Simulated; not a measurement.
# C6Sc2Al6Mn, a composed functional: a self-consistent calculation at fixed positions

Program: an electronic-structure code (development build), plane waves with its own PAW datasets. The cell is a crystal's, with a point defect. It was generated, and needn't be a real material.

## Input

Lengths are in Å, energies in eV and positions fractional. Keys for the starting density, mixing and convergence are left out.

```yaml
crystal:
  lattice:
    - [3.490108, -0.009059, 0.003192]
    - [-1.7529, 3.029541, -0.007235]
    - [0.015962, -0.032559, 17.417031]
  atoms:
    - { symbol: C, position: [0.316403, 0.651162, 0.252608] }
    - { symbol: C, position: [0.650565, 0.31133, 0.745894] }
    - { symbol: C, position: [0.356755, 0.659972, 0.58924] }
    - { symbol: C, position: [0.676812, 0.316802, 0.08713] }
    - { symbol: C, position: [0.327078, 0.676935, 0.913423] }
    - { symbol: C, position: [0.659415, 0.310528, 0.410903] }
    - { symbol: Sc, position: [0.99719, 0.988933, 0.001984] }
    - { symbol: Sc, position: [0.028631, 0.026981, 0.502468] }
    - { symbol: Al, position: [0.344792, 0.675277, 0.129159] }
    - { symbol: Al, position: [0.678064, 0.341112, 0.631346] }
    - { symbol: Al, position: [0.341921, 0.669205, 0.370701] }
    - { symbol: Al, position: [0.680966, 0.346361, 0.869634] }
    - { symbol: Al, position: [0.342864, 0.670045, 0.752833] }
    - { symbol: Al, position: [0.696662, 0.355681, 0.249183] }
    - { symbol: Mn, position: [0.965568, 0.02443, 0.817298] }
kpoints:
  mp_grid: { grid: [6, 6, 1], shift: [0.0, 0.0, 0.5] }
magnetization:
  spin_polarized: false
scf:
  occupations: { method: fermi_dirac }
  lower_state_search: "off"
hamiltonian:
  pseudopotentials: { kind: paw }
  xc: { exchange: { slater: 0.15, rpbe: 0.85 }, correlation: lda }
basis:
  ecutwfc: 420
```

## Result

- Free energy: -13033.6478 eV per cell, -868.9099 eV per atom (its zero depends on the PAW datasets)
- Energy extrapolated to zero smearing: -13033.5735 eV per cell
- Valence electrons: 79
- k-points at the start of the run: 20
- Spin: not polarised

Electrons near each atom are the smooth valence density's integral over a sphere (radii in Å: C 1.06, Sc 1.40, Al 1.40, Mn 1.40). The spheres may overlap, only waves up to 11 Å⁻¹ are summed, and the values aren't ionic charges.

| Atom | Electrons |
|---|---|
| C 1 | 4.05 |
| C 2 | 4.08 |
| C 3 | 3.77 |
| C 4 | 3.78 |
| C 5 | 3.72 |
| C 6 | 3.77 |
| Sc 7 | 9.59 |
| Sc 8 | 9.52 |
| Al 9 | 2.47 |
| Al 10 | 2.62 |
| Al 11 | 2.55 |
| Al 12 | 3.34 |
| Al 13 | 3.19 |
| Al 14 | 2.65 |
| Mn 15 | 15.51 |

Long-wave Fourier components of the smooth valence density, as its integral over the cell times exp(-iG·r), in electrons:

| h k l | d, Å | Re | Im |
|---|---|---|---|
| 0 0 1 | 17.417 | 6.05 | 13.6 |
| 0 0 2 | 8.709 | 4.42 | 10.1 |
| 0 0 3 | 5.806 | -12.3 | -4.03 |
| 0 0 4 | 4.354 | 10.8 | -13.4 |
| 0 0 5 | 3.483 | 9.63 | -6.12 |
| 1 -1 0 | 3.030 | 13.0 | 4.02 |
| 0 1 0 | 3.025 | 14.6 | -2.81 |
| 1 0 0 | 3.016 | 13.7 | 1.35 |
| 1 -1 1 | 2.987 | 0.27 | 10.5 |
| 1 -1 -1 | 2.983 | 6.59 | -8.32 |
| 0 1 -1 | 2.982 | 2.92 | -8.83 |
| 0 1 1 | 2.978 | 6.18 | 10.8 |
| 1 0 -1 | 2.972 | 7.38 | -6.69 |
| 1 0 1 | 2.972 | 2.54 | 10.9 |

This state isn't known to be the ground state.
